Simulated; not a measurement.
# Hf4S4O4, a composed functional: a self-consistent calculation at fixed positions

Program: an electronic-structure code (development build), plane waves with its own PAW datasets. The cell is a slab in vacuum. It was generated, and needn't be a real material.

## Input

Lengths are in Å, energies in eV and positions fractional. Keys for the starting density, mixing and convergence are left out.

```yaml
crystal:
  lattice:
    - [6.32082, 0.0, 0.0]
    - [0.010805, 3.647661, 0.0]
    - [0.0, 0.0, 22.61322592]
  atoms:
    - { symbol: Hf, position: [0.205773, 0.217624, 0.37588622] }
    - { symbol: Hf, position: [0.233848, 0.250764, 0.54482437] }
    - { symbol: Hf, position: [0.828534, 0.768478, 0.45731723] }
    - { symbol: Hf, position: [0.843456, 0.755936, 0.62411378] }
    - { symbol: S, position: [0.636459, 0.231103, 0.38118696] }
    - { symbol: S, position: [0.677344, 0.232946, 0.53773621] }
    - { symbol: S, position: [0.39301, 0.722732, 0.45931605] }
    - { symbol: S, position: [0.409306, 0.676418, 0.61749811] }
    - { symbol: O, position: [0.006198, 0.720774, 0.38422699] }
    - { symbol: O, position: [0.045759, 0.736185, 0.54323572] }
    - { symbol: O, position: [0.019702, 0.237169, 0.46047953] }
    - { symbol: O, position: [0.056295, 0.234156, 0.6181678] }
kpoints:
  mp_grid: { grid: [3, 5, 1], shift: [0.5, 0.0, 0.0] }
magnetization:
  spin_polarized: false
scf:
  occupations: { method: fermi_dirac }
  lower_state_search: "off"
hamiltonian:
  pseudopotentials: { kind: paw }
  xc: { exchange: b88, correlation: pbe }
efield:
  axis: 3
  dipole_correction: true
  amplitude: -0.243
basis:
  ecutwfc: 420
```

## Result

- Free energy: -68935.2933 eV per cell, -5744.6078 eV per atom (its zero depends on the PAW datasets)
- Energy extrapolated to zero smearing: -68935.2599 eV per cell
- Valence electrons: 152
- k-points at the start of the run: 8
- Spin: not polarised

Electrons near each atom are the smooth valence density's integral over a sphere (radii in Å: Hf 1.40, S 1.32, O 0.95). The spheres may overlap, only waves up to 11 Å⁻¹ are summed, and the values aren't ionic charges.

| Atom | Electrons |
|---|---|
| Hf 1 | 23.73 |
| Hf 2 | 24.10 |
| Hf 3 | 24.08 |
| Hf 4 | 23.70 |
| S 5 | 5.29 |
| S 6 | 5.39 |
| S 7 | 5.36 |
| S 8 | 5.34 |
| O 9 | 5.72 |
| O 10 | 5.75 |
| O 11 | 5.75 |
| O 12 | 5.70 |

Long-wave Fourier components of the smooth valence density, as the integral over the cell of the density times exp(-iG·r), in electrons:

| h k l | d, Å | Re | Im |
|---|---|---|---|
| 0 0 1 | 22.613 | -127 | 0.45 |
| 0 0 2 | 11.307 | 65.8 | -0.67 |
| 0 0 3 | 7.538 | -2.02 | 0.62 |
| 1 0 0 | 6.321 | 40.5 | -7.60 |
| 1 0 1 | 6.088 | -46.3 | 8.23 |
| 1 0 -1 | 6.088 | -20.7 | 4.26 |
| 0 0 4 | 5.653 | -34.3 | -0.41 |
| 1 0 2 | 5.517 | 29.1 | -4.65 |
| 1 0 -2 | 5.517 | 3.33 | -1.08 |
| 1 0 3 | 4.843 | 6.03 | -2.15 |
| 1 0 -3 | 4.843 | -1.48 | 0.31 |
| 0 0 5 | 4.523 | 33.4 | 0.12 |
| 1 0 4 | 4.214 | -42.8 | 9.14 |
| 1 0 -4 | 4.214 | 17.0 | -2.35 |

This state isn't known to be the ground state.
